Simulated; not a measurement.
# Sc2Si2Se2, r2SCAN: a self-consistent calculation at fixed positions

Program: an electronic-structure code (development build), plane waves with its own PAW datasets. The cell is a known structure type with other elements put in, then strained and with its atoms displaced. It was generated, and needn't be a real material.

## Input

Lengths are in Å, energies in eV and positions fractional. Keys for the starting density, mixing and convergence are left out.

```yaml
crystal:
  lattice:
    - [3.476827, 0.009511, 0.033847]
    - [0.009511, 3.563486, -0.012255]
    - [0.077578, -0.028088, 7.986691]
  atoms:
    - { symbol: Sc, position: [0.92407, 0.484132, 0.244754] }
    - { symbol: Sc, position: [0.501569, 0.025608, 0.766308] }
    - { symbol: Si, position: [0.939763, 0.009311, 0.004424] }
    - { symbol: Si, position: [0.484013, 0.475364, 0.005016] }
    - { symbol: Se, position: [0.006721, 0.509195, 0.614895] }
    - { symbol: Se, position: [0.485905, 0.961821, 0.38768] }
kpoints:
  mp_grid: { grid: [5, 5, 3], shift: [0.0, 0.0, 0.5] }
magnetization:
  spin_polarized: false
scf:
  occupations: { method: fermi_dirac }
  lower_state_search: "off"
hamiltonian:
  pseudopotentials: { kind: paw }
  xc: r2scan
basis:
  ecutwfc: 500
```

## Result

- Free energy: -16519.9362 eV per cell, -2753.3227 eV per atom (its zero depends on the PAW datasets)
- Energy extrapolated to zero smearing: -16519.8827 eV per cell
- Valence electrons: 62
- k-points at the start of the run: 38
- Spin: not polarised

Electrons near each atom are the smooth valence density's integral over a sphere (radii in Å: Sc 1.40, Si 1.40, Se 1.40). The spheres may overlap, only waves up to 11 Å⁻¹ are summed, and the values aren't ionic charges.

| Atom | Electrons |
|---|---|
| Sc 1 | 9.93 |
| Sc 2 | 9.87 |
| Si 3 | 3.83 |
| Si 4 | 3.85 |
| Se 5 | 15.15 |
| Se 6 | 15.18 |

Long-wave Fourier components of the smooth valence density, as its integral over the cell times exp(-iG·r), in electrons:

| h k l | d, Å | Re | Im |
|---|---|---|---|
| 0 0 1 | 7.985 | -14.6 | -0.06 |
| 0 0 2 | 3.993 | -7.90 | 0.78 |
| 0 1 0 | 3.563 | -0.38 | 1.28 |
| 1 0 0 | 3.476 | -0.88 | 2.30 |
| 0 1 -1 | 3.263 | -1.15 | -1.65 |
| 0 1 1 | 3.246 | 2.34 | -4.44 |
| 1 0 1 | 3.210 | 2.22 | 3.93 |
| 1 0 -1 | 3.165 | -3.17 | -0.69 |
| 0 1 -2 | 2.668 | 2.10 | -19.6 |
| 0 0 3 | 2.662 | 9.91 | -0.13 |
| 0 1 2 | 2.649 | -1.20 | 22.8 |
| 1 0 2 | 2.647 | 0.77 | -23.9 |
| 1 0 -2 | 2.597 | -0.46 | 18.4 |
| 1 1 0 | 2.495 | -27.1 | -3.80 |

This state isn't known to be the ground state.
